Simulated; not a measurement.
# Pd2SmV3, r2SCAN: a self-consistent calculation at fixed positions

Program: an electronic-structure code (development build), plane waves with its own PAW datasets. The cell is a known structure type with other elements put in, then strained and with its atoms displaced. It was generated, and needn't be a real material.

## Input

Lengths are in Å, energies in eV and positions fractional. Keys for the starting density, mixing and convergence are left out.

```yaml
crystal:
  lattice:
    - [2.624069, 4.582105, 0.062948]
    - [-2.629895, 4.585469, 0.032614]
    - [0.023534, 0.042805, 4.229351]
  atoms:
    - { symbol: Pd, position: [0.350752, 0.342062, 0.99922] }
    - { symbol: Pd, position: [0.677698, 0.64797, 0.995938] }
    - { symbol: Sm, position: [0.969286, 0.002731, 0.978461] }
    - { symbol: V, position: [0.463018, 0.506656, 0.520551] }
    - { symbol: V, position: [0.499139, 0.008546, 0.502719] }
    - { symbol: V, position: [0.996061, 0.485178, 0.479993] }
kpoints:
  mp_grid: { grid: [4, 4, 4], shift: [0.0, 0.0, 0.0] }
magnetization:
  spin_polarized: false
scf:
  occupations: { method: fermi_dirac }
  lower_state_search: standard
hamiltonian:
  pseudopotentials: { kind: paw }
  xc: r2scan
basis:
  ecutwfc: 500
```

## Result

- Free energy: -30975.3519 eV per cell, -5162.5586 eV per atom (its zero depends on the PAW datasets)
- Energy extrapolated to zero smearing: -30975.1570 eV per cell
- Valence electrons: 91
- k-points at the start of the run: 36
- Spin: not polarised

Electrons near each atom are the smooth valence density's integral over a sphere (radii in Å: Pd 1.40, Sm 1.40, V 1.40). The spheres may overlap, only waves up to 11 Å⁻¹ are summed, and the values aren't ionic charges.

| Atom | Electrons |
|---|---|
| Pd 1 | 17.70 |
| Pd 2 | 17.59 |
| Sm 3 | 13.75 |
| V 4 | 12.44 |
| V 5 | 12.29 |
| V 6 | 12.33 |

Long-wave Fourier components of the smooth valence density, as its integral over the cell times exp(-iG·r), in electrons:

| h k l | d, Å | Re | Im |
|---|---|---|---|
| 1 1 0 | 4.583 | -10.9 | 4.09 |
| 0 1 0 | 4.561 | -15.5 | -1.85 |
| 1 0 0 | 4.555 | -13.8 | 1.42 |
| 0 0 1 | 4.229 | 9.44 | 2.18 |
| 1 1 1 | 3.140 | 7.39 | 4.09 |
| 1 0 1 | 3.131 | 4.52 | 3.40 |
| 0 1 1 | 3.101 | 3.22 | 1.43 |
| 0 1 -1 | 3.100 | 3.83 | -0.76 |
| 1 1 -1 | 3.076 | 7.92 | -1.95 |
| 1 0 -1 | 3.068 | 4.79 | 5.85 |
| 1 2 0 | 2.643 | 20.4 | 1.81 |
| 2 1 0 | 2.639 | 20.7 | -4.73 |
| 1 -1 0 | 2.627 | 20.2 | 1.11 |
| 2 2 0 | 2.292 | 13.0 | 6.90 |

This state isn't known to be the ground state.
